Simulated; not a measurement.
# Cu2CsCe, PBE: a self-consistent calculation at fixed positions

Program: an electronic-structure code (development build), plane waves with its own PAW datasets. The cell is a known structure type with other elements put in, then strained and with its atoms displaced. It was generated, and needn't be a real material.

## Input

Lengths are in Å, energies in eV and positions fractional. Keys for the starting density, mixing and convergence are left out.

```yaml
crystal:
  lattice:
    - [0.125126, 3.78798, 3.74521]
    - [3.832051, 0.172812, 3.697525]
    - [3.859807, 3.768051, 0.145055]
  atoms:
    - { symbol: Cu, position: [0.245589, 0.24904, 0.243778] }
    - { symbol: Cu, position: [0.720246, 0.757196, 0.765578] }
    - { symbol: Cs, position: [0.504135, 0.50483, 0.500761] }
    - { symbol: Ce, position: [0.994887, 0.003277, 0.000816] }
kpoints:
  mp_grid: { grid: [4, 4, 4], shift: [0.5, 0.0, 0.0] }
magnetization:
  spin_polarized: false
scf:
  occupations: { method: fermi_dirac }
  lower_state_search: "off"
hamiltonian:
  pseudopotentials: { kind: paw }
  xc: pbe
basis:
  ecutwfc: 420
```

## Result

- Free energy: -25494.2246 eV per cell, -6373.5561 eV per atom (its zero depends on the PAW datasets)
- Energy extrapolated to zero smearing: -25494.0394 eV per cell
- Valence electrons: 59
- k-points at the start of the run: 32
- Spin: not polarised

Electrons near each atom are the smooth valence density's integral over a sphere (radii in Å: Cu 1.40, Cs 1.40, Ce 1.40). The spheres may overlap, only waves up to 11 Å⁻¹ are summed, and the values aren't ionic charges.

| Atom | Electrons |
|---|---|
| Cu 1 | 18.31 |
| Cu 2 | 18.31 |
| Cs 3 | 6.79 |
| Ce 4 | 9.33 |

Long-wave Fourier components of the smooth valence density, as its integral over the cell times exp(-iG·r), in electrons:

| h k l | d, Å | Re | Im |
|---|---|---|---|
| 1 1 1 | 4.451 | 1.72 | 0.33 |
| 1 0 0 | 4.259 | -0.52 | 0.07 |
| 0 0 1 | 4.222 | 4.35 | -0.08 |
| 0 1 0 | 4.182 | 2.91 | -0.01 |
| 0 1 1 | 3.780 | -21.1 | 1.25 |
| 1 0 1 | 3.686 | -21.3 | -2.43 |
| 1 1 0 | 3.644 | -21.2 | -2.92 |
| 1 1 2 | 2.693 | 33.5 | 0.65 |
| 2 1 1 | 2.661 | 32.9 | 4.47 |
| 1 2 1 | 2.656 | 33.2 | 0.81 |
| 1 0 -1 | 2.592 | 32.0 | 3.73 |
| 1 -1 0 | 2.588 | 32.1 | 3.59 |
| 0 1 -1 | 2.527 | 31.8 | 0.16 |
| 1 2 2 | 2.320 | 3.98 | 0.12 |

This state isn't known to be the ground state.
